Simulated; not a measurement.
# Cr4Ta2C4, r2SCAN +U: a self-consistent calculation at fixed positions

Program: an electronic-structure code (development build), plane waves with its own PAW datasets. The cell is a slab in vacuum. It was generated, and needn't be a real material.

## Input

Lengths are in Å, energies in eV and positions fractional. Keys for the starting density, mixing and convergence are left out.

```yaml
crystal:
  lattice:
    - [4.912204, 0.0, 0.0]
    - [1.1219, 7.685492, 0.0]
    - [0.0, 0.0, 19.0171521]
  atoms:
    - { symbol: Cr, position: [0.733105, 0.968124, 0.47935943], spin: 3.0 }
    - { symbol: Cr, position: [0.356879, 0.516418, 0.50042572], spin: -3.0 }
    - { symbol: Cr, position: [0.379449, 0.19374, 0.55303507], spin: 3.0 }
    - { symbol: Cr, position: [0.806369, 0.654762, 0.52459325], spin: -3.0 }
    - { symbol: Ta, position: [0.26521, 0.846866, 0.5328624] }
    - { symbol: Ta, position: [0.861305, 0.300998, 0.49225213] }
    - { symbol: C, position: [0.518875, 0.761238, 0.46248638] }
    - { symbol: C, position: [0.515118, 0.273682, 0.44709607] }
    - { symbol: C, position: [0.080991, 0.092263, 0.51904051] }
    - { symbol: C, position: [0.002901, 0.534103, 0.44696493] }
kpoints:
  mp_grid: { grid: [4, 3, 1], shift: [0.0, 0.5, 0.0] }
magnetization:
  spin_polarized: true
scf:
  occupations: { method: fermi_dirac }
hamiltonian:
  pseudopotentials: { kind: paw }
  xc: r2scan
  hubbard:
    projectors: all-electron-ortho-atomic
    sites: [{ species: Cr, l: d, u_eff: 3.2 }]
efield:
  axis: 3
  dipole_correction: true
basis:
  ecutwfc: 500
```

## Result

- Free energy: -34403.4560 eV per cell, -3440.3456 eV per atom (its zero depends on the PAW datasets)
- Energy extrapolated to zero smearing: -34403.3815 eV per cell
- Valence electrons: 98
- k-points at the start of the run: 7
- Spin: collinear
- Total spin moment of the cell: about -5.5 μB

Electrons near each atom are the smooth valence density's integral over a sphere (radii in Å: Cr 1.40, Ta 1.40, C 1.06). The spheres may overlap, only waves up to 11 Å⁻¹ are summed, and the values aren't ionic charges. The spin moments are the program's own, from other spheres that don't overlap.

| Atom | Electrons | Spin moment, μB |
|---|---|---|
| Cr 1 | 13.37 | -3.20 |
| Cr 2 | 13.59 | -2.98 |
| Cr 3 | 13.52 | 2.92 |
| Cr 4 | 13.82 | -2.79 |
| Ta 5 | 11.71 | 0.09 |
| Ta 6 | 11.83 | 0.06 |
| C 7 | 3.98 | 0.38 |
| C 8 | 3.66 | 0.36 |
| C 9 | 4.25 | -0.03 |
| C 10 | 3.64 | 0.74 |

Long-wave Fourier components of the smooth valence density, as its integral over the cell times exp(-iG·r), in electrons:

| h k l | d, Å | Re | Im |
|---|---|---|---|
| 0 0 1 | 19.017 | -94.7 | 3.75 |
| 0 0 2 | 9.509 | 85.3 | -6.92 |
| 0 1 0 | 7.686 | -1.01 | -0.28 |
| 0 1 1 | 7.126 | 1.58 | 1.69 |
| 0 1 -1 | 7.126 | 0.74 | -1.98 |
| 0 0 3 | 6.339 | -71.9 | 9.14 |
| 0 1 2 | 5.977 | -2.27 | -1.86 |
| 0 1 -2 | 5.977 | -0.95 | 4.49 |
| 0 1 3 | 4.890 | 2.90 | 0.75 |
| 0 1 -3 | 4.890 | 1.75 | -6.58 |
| 1 0 0 | 4.861 | -8.14 | 2.34 |
| 0 0 4 | 4.754 | 56.6 | -10.3 |
| 1 0 1 | 4.709 | 12.5 | -4.00 |
| 1 0 -1 | 4.709 | 2.63 | -1.36 |

This state isn't known to be the ground state.
